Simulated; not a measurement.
# KHoS2, PBE +U: a self-consistent calculation at fixed positions

Program: an electronic-structure code (development build), plane waves with its own PAW datasets. The cell is strained, with displaced atoms. It was generated, and needn't be a real material.

## Input

Lengths are in Å, energies in eV and positions fractional. Keys for the starting density, mixing and convergence are left out.

```yaml
crystal:
  lattice:
    - [4.041691, 0.00296, 0.000996]
    - [-2.018282, 3.534066, 0.022703]
    - [-2.01818, 1.225758, 7.324336]
  atoms:
    - { symbol: K, position: [0.044731, 0.060788, 0.975607] }
    - { symbol: Ho, position: [0.497216, 0.494611, 0.513944] }
    - { symbol: S, position: [0.210665, 0.803862, 0.707729] }
    - { symbol: S, position: [0.666499, 0.107976, 0.323046] }
kpoints:
  mp_grid: { grid: [5, 5, 3], shift: [0.0, 0.0, 0.0] }
magnetization:
  spin_polarized: true
scf:
  occupations: { method: fermi_dirac }
hamiltonian:
  pseudopotentials: { kind: paw }
  xc: pbe
  hubbard:
    projectors: all-electron-ortho-atomic
    sites: [{ species: Ho, l: f, u: 4.55, j: 0.55 }]
basis:
  ecutwfc: 420
```

## Result

- Free energy: -14668.0897 eV per cell, -3667.0224 eV per atom (its zero depends on the PAW datasets)
- Energy extrapolated to zero smearing: -14668.0897 eV per cell
- Valence electrons: 42
- k-points at the start of the run: 38
- Spin: collinear
- Total spin moment of the cell: about 4.0 μB

Electrons near each atom are the smooth valence density's integral over a sphere (radii in Å: K 1.40, Ho 1.40, S 1.32). The spheres may overlap, only waves up to 11 Å⁻¹ are summed, and the values aren't ionic charges. The spin moments are the program's own, from other spheres that don't overlap.

| Atom | Electrons | Spin moment, μB |
|---|---|---|
| K 1 | 7.87 | 0.00 |
| Ho 2 | 18.86 | 3.93 |
| S 3 | 5.45 | 0.00 |
| S 4 | 5.46 | 0.00 |

Eigenvalues of the Hubbard occupation matrices (spin up; spin down):

- Ho 2 4f: 1.00 1.00 1.00 1.00 1.00 1.00 1.00; 0.00 0.01 0.02 0.04 1.00 1.00 1.00

Long-wave Fourier components of the smooth valence density, as the integral over the cell of the density times exp(-iG·r), in electrons:

| h k l | d, Å | Re | Im |
|---|---|---|---|
| 0 0 1 | 7.317 | -14.9 | 3.22 |
| 0 0 2 | 3.658 | 15.2 | 0.19 |
| 0 1 0 | 3.483 | -5.51 | -1.51 |
| 1 0 0 | 3.471 | -10.0 | -2.20 |
| 1 -1 -1 | 3.466 | -9.69 | -1.48 |
| 0 1 1 | 3.378 | 13.6 | -3.21 |
| 1 0 -1 | 3.337 | 14.3 | -3.47 |
| 1 -1 0 | 3.334 | 14.2 | -0.29 |
| 1 0 1 | 2.967 | 23.3 | -0.09 |
| 1 -1 -2 | 2.963 | 23.0 | 2.66 |
| 0 1 -1 | 2.954 | 20.1 | 0.13 |
| 0 1 2 | 2.771 | -7.38 | 1.48 |
| 1 0 -2 | 2.733 | -5.63 | -3.06 |
| 1 -1 1 | 2.732 | -4.65 | 2.50 |

This state isn't known to be the ground state. An open f shell has many self-consistent states, and a run often ends in a higher one.
